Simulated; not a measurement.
# AgN2C2S2, r2SCAN: a self-consistent calculation at fixed positions

Program: an electronic-structure code (development build), plane waves with its own PAW datasets. The cell is a known structure type with other elements put in, then strained and with its atoms displaced. It was generated, and needn't be a real material.

## Input

Lengths are in Å, energies in eV and positions fractional. Keys for the starting density, mixing and convergence are left out.

```yaml
crystal:
  lattice:
    - [-0.007445, 3.824929, 0.098689]
    - [5.61494, -1.923273, -0.080169]
    - [2.014756, -0.164083, -5.741703]
  atoms:
    - { symbol: Ag, position: [0.010813, 0.990048, 0.001033] }
    - { symbol: "N", position: [0.840355, 0.746342, 0.815664] }
    - { symbol: "N", position: [0.123366, 0.2664, 0.175521] }
    - { symbol: C, position: [0.725897, 0.524816, 0.777624] }
    - { symbol: C, position: [0.243288, 0.477909, 0.193574] }
    - { symbol: S, position: [0.579823, 0.219365, 0.739026] }
    - { symbol: S, position: [0.399345, 0.76019, 0.259811] }
kpoints:
  mp_grid: { grid: [5, 4, 3], shift: [0.5, 0.0, 0.0] }
magnetization:
  spin_polarized: false
scf:
  occupations: { method: fermi_dirac }
  lower_state_search: "off"
hamiltonian:
  pseudopotentials: { kind: paw }
  xc: r2scan
basis:
  ecutwfc: 500
```

## Result

- Free energy: -10683.5199 eV per cell, -1526.2171 eV per atom (its zero depends on the PAW datasets)
- Energy extrapolated to zero smearing: -10683.4467 eV per cell
- Valence electrons: 49
- k-points at the start of the run: 31
- Spin: not polarised

Electrons near each atom are the smooth valence density's integral over a sphere (radii in Å: Ag 1.40, N 1.02, C 1.06, S 1.32). The spheres may overlap, only waves up to 11 Å⁻¹ are summed, and the values aren't ionic charges.

| Atom | Electrons |
|---|---|
| Ag 1 | 18.29 |
| N 2 | 4.99 |
| N 3 | 5.18 |
| C 4 | 4.04 |
| C 5 | 4.45 |
| S 6 | 5.38 |
| S 7 | 5.46 |

Long-wave Fourier components of the smooth valence density, as its integral over the cell times exp(-iG·r), in electrons:

| h k l | d, Å | Re | Im |
|---|---|---|---|
| 0 0 1 | 5.724 | 21.6 | 0.14 |
| 0 1 0 | 5.284 | 10.5 | 1.16 |
| 0 1 1 | 4.763 | 13.7 | 1.34 |
| 1 0 0 | 3.610 | 13.0 | -0.83 |
| 1 -1 0 | 3.577 | 16.3 | -0.84 |
| 0 1 -1 | 3.360 | 13.3 | 0.17 |
| 1 -1 -1 | 3.285 | 2.63 | -1.96 |
| 1 0 1 | 3.146 | 2.95 | -2.41 |
| 0 1 2 | 2.970 | 9.77 | 1.02 |
| 1 0 -1 | 2.969 | 25.8 | -0.01 |
| 0 0 2 | 2.862 | 0.12 | -1.10 |
| 1 -1 1 | 2.832 | 25.2 | 0.21 |
| 0 2 1 | 2.781 | 13.5 | 1.87 |
| 0 2 0 | 2.642 | 4.89 | 1.35 |

This state isn't known to be the ground state.
